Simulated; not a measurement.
# Ru3Sb4Li4, PBE: a self-consistent calculation at fixed positions

Program: an electronic-structure code (development build), plane waves with its own PAW datasets. The cell is a known structure type with other elements put in, then strained and with its atoms displaced. It was generated, and needn't be a real material.

## Input

Lengths are in Å, energies in eV and positions fractional. Keys for the starting density, mixing and convergence are left out.

```yaml
crystal:
  lattice:
    - [0.019177, 6.56365, -0.139453]
    - [4.3723, 0.012573, 0.02218]
    - [2.158853, 3.440163, -7.642353]
  atoms:
    - { symbol: Ru, position: [0.007005, 0.997361, 0.001411] }
    - { symbol: Ru, position: [0.633983, 0.131292, 0.738689] }
    - { symbol: Ru, position: [0.369826, 0.86943, 0.256444] }
    - { symbol: Sb, position: [0.67409, 0.500051, 0.005547] }
    - { symbol: Sb, position: [0.329233, 0.492902, 0.005096] }
    - { symbol: Sb, position: [0.205777, 0.21665, 0.576745] }
    - { symbol: Sb, position: [0.789781, 0.78248, 0.430928] }
    - { symbol: Li, position: [0.625512, 0.320226, 0.362027] }
    - { symbol: Li, position: [0.027606, 0.32302, 0.358207] }
    - { symbol: Li, position: [0.381898, 0.688329, 0.638492] }
    - { symbol: Li, position: [0.985844, 0.687888, 0.63674] }
kpoints:
  mp_grid: { grid: [3, 4, 3], shift: [0.5, 0.0, 0.5] }
magnetization:
  spin_polarized: false
scf:
  occupations: { method: fermi_dirac }
  lower_state_search: "off"
hamiltonian:
  pseudopotentials: { kind: paw }
  xc: pbe
basis:
  ecutwfc: 420
```

## Result

- Free energy: -44386.1726 eV per cell, -4035.1066 eV per atom (its zero depends on the PAW datasets)
- Energy extrapolated to zero smearing: -44385.9588 eV per cell
- Valence electrons: 120
- k-points at the start of the run: 19
- Spin: not polarised

Electrons near each atom are the smooth valence density's integral over a sphere (radii in Å: Ru 1.40, Sb 1.40, Li 1.40). The spheres may overlap, only waves up to 11 Å⁻¹ are summed, and the values aren't ionic charges.

| Atom | Electrons |
|---|---|
| Ru 1 | 14.62 |
| Ru 2 | 14.67 |
| Ru 3 | 14.69 |
| Sb 4 | 13.32 |
| Sb 5 | 13.33 |
| Sb 6 | 13.15 |
| Sb 7 | 13.16 |
| Li 8 | 2.96 |
| Li 9 | 3.02 |
| Li 10 | 2.98 |
| Li 11 | 3.05 |

Long-wave Fourier components of the smooth valence density, as its integral over the cell times exp(-iG·r), in electrons:

| h k l | d, Å | Re | Im |
|---|---|---|---|
| 0 0 1 | 7.579 | 8.80 | -0.52 |
| 1 0 1 | 6.113 | -11.3 | -0.35 |
| 1 0 0 | 5.931 | -8.76 | -0.30 |
| 0 1 0 | 4.212 | 7.64 | -0.19 |
| 0 1 1 | 4.189 | 8.65 | 0.53 |
| 1 0 2 | 4.085 | 4.04 | 0.92 |
| 1 0 -1 | 3.925 | 3.27 | -1.55 |
| 0 0 2 | 3.789 | 20.9 | -2.98 |
| 1 1 1 | 3.648 | 15.8 | -0.64 |
| 1 -1 0 | 3.628 | 16.5 | -0.55 |
| 0 1 -1 | 3.323 | -29.2 | -1.12 |
| 1 -1 1 | 3.313 | 4.81 | -1.09 |
| 1 1 2 | 3.306 | 3.91 | -0.45 |
| 0 1 2 | 3.290 | -29.2 | 0.82 |

This state isn't known to be the ground state.
